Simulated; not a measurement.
# ReF6Tl2, r2SCAN: a self-consistent calculation at fixed positions

Program: an electronic-structure code (development build), plane waves with its own PAW datasets. The cell is a known structure type with other elements put in, at an estimated volume. It was generated, and needn't be a real material.

## Input

Lengths are in Å, energies in eV and positions fractional. Keys for the starting density, mixing and convergence are left out.

```yaml
crystal:
  lattice:
    - [2.807771, 4.863199, 0.0]
    - [-2.807771, 4.863199, 0.0]
    - [0.0, 0.0, 4.42086]
  atoms:
    - { symbol: Re, position: [0.0, 0.0, 0.0] }
    - { symbol: F, position: [0.3151, 0.8425, 0.2231] }
    - { symbol: F, position: [0.8424, 0.3151, 0.2231] }
    - { symbol: F, position: [0.8425, 0.8424, 0.2231] }
    - { symbol: F, position: [0.1576, 0.1575, 0.7769] }
    - { symbol: F, position: [0.1575, 0.6849, 0.7769] }
    - { symbol: F, position: [0.6849, 0.1576, 0.7769] }
    - { symbol: Tl, position: [0.3333, 0.3334, 0.2971] }
    - { symbol: Tl, position: [0.6667, 0.6666, 0.7029] }
kpoints:
  mp_grid: { grid: [4, 4, 4], shift: [0.0, 0.0, 0.0] }
magnetization:
  spin_polarized: false
scf:
  occupations: { method: fermi_dirac, width: 0.0545 }
  lower_state_search: "off"
hamiltonian:
  pseudopotentials: { kind: paw }
  xc: r2scan
basis:
  ecutwfc: 500
```

## Result

- Free energy: -38655.1875 eV per cell, -4295.0208 eV per atom (its zero depends on the PAW datasets)
- Energy extrapolated to zero smearing: -38655.1046 eV per cell
- Valence electrons: 83
- k-points at the start of the run: 24
- Spin: not polarised

Electrons near each atom are the smooth valence density's integral over a sphere (radii in Å: Re 1.40, F 0.96, Tl 1.40). The spheres may overlap, only waves up to 11 Å⁻¹ are summed, and the values aren't ionic charges.

| Atom | Electrons |
|---|---|
| Re 1 | 15.77 |
| F 2 | 6.85 |
| F 3 | 6.85 |
| F 4 | 6.85 |
| F 5 | 6.85 |
| F 6 | 6.85 |
| F 7 | 6.85 |
| Tl 8 | 11.19 |
| Tl 9 | 11.19 |

Long-wave Fourier components of the smooth valence density, as its integral over the cell times exp(-iG·r), in electrons:

| h k l | d, Å | Re | Im |
|---|---|---|---|
| 0 1 0 | 4.863 | 10.5 | 0.00 |
| 1 0 0 | 4.863 | 10.5 | 0.00 |
| 1 1 0 | 4.863 | 10.5 | 0.00 |
| 0 0 1 | 4.421 | 11.7 | 0.00 |
| 0 1 1 | 3.271 | 8.29 | 0.00 |
| 0 1 -1 | 3.271 | 16.3 | 0.00 |
| 1 0 1 | 3.271 | 8.28 | 0.00 |
| 1 0 -1 | 3.271 | 16.3 | 0.00 |
| 1 1 1 | 3.271 | 16.3 | 0.00 |
| 1 1 -1 | 3.271 | 8.28 | 0.00 |
| 1 -1 0 | 2.808 | 10.3 | -0.01 |
| 1 2 0 | 2.808 | 10.3 | -0.01 |
| 2 1 0 | 2.808 | 10.3 | 0.01 |
| 0 2 0 | 2.432 | -13.1 | 0.00 |

This state isn't known to be the ground state.
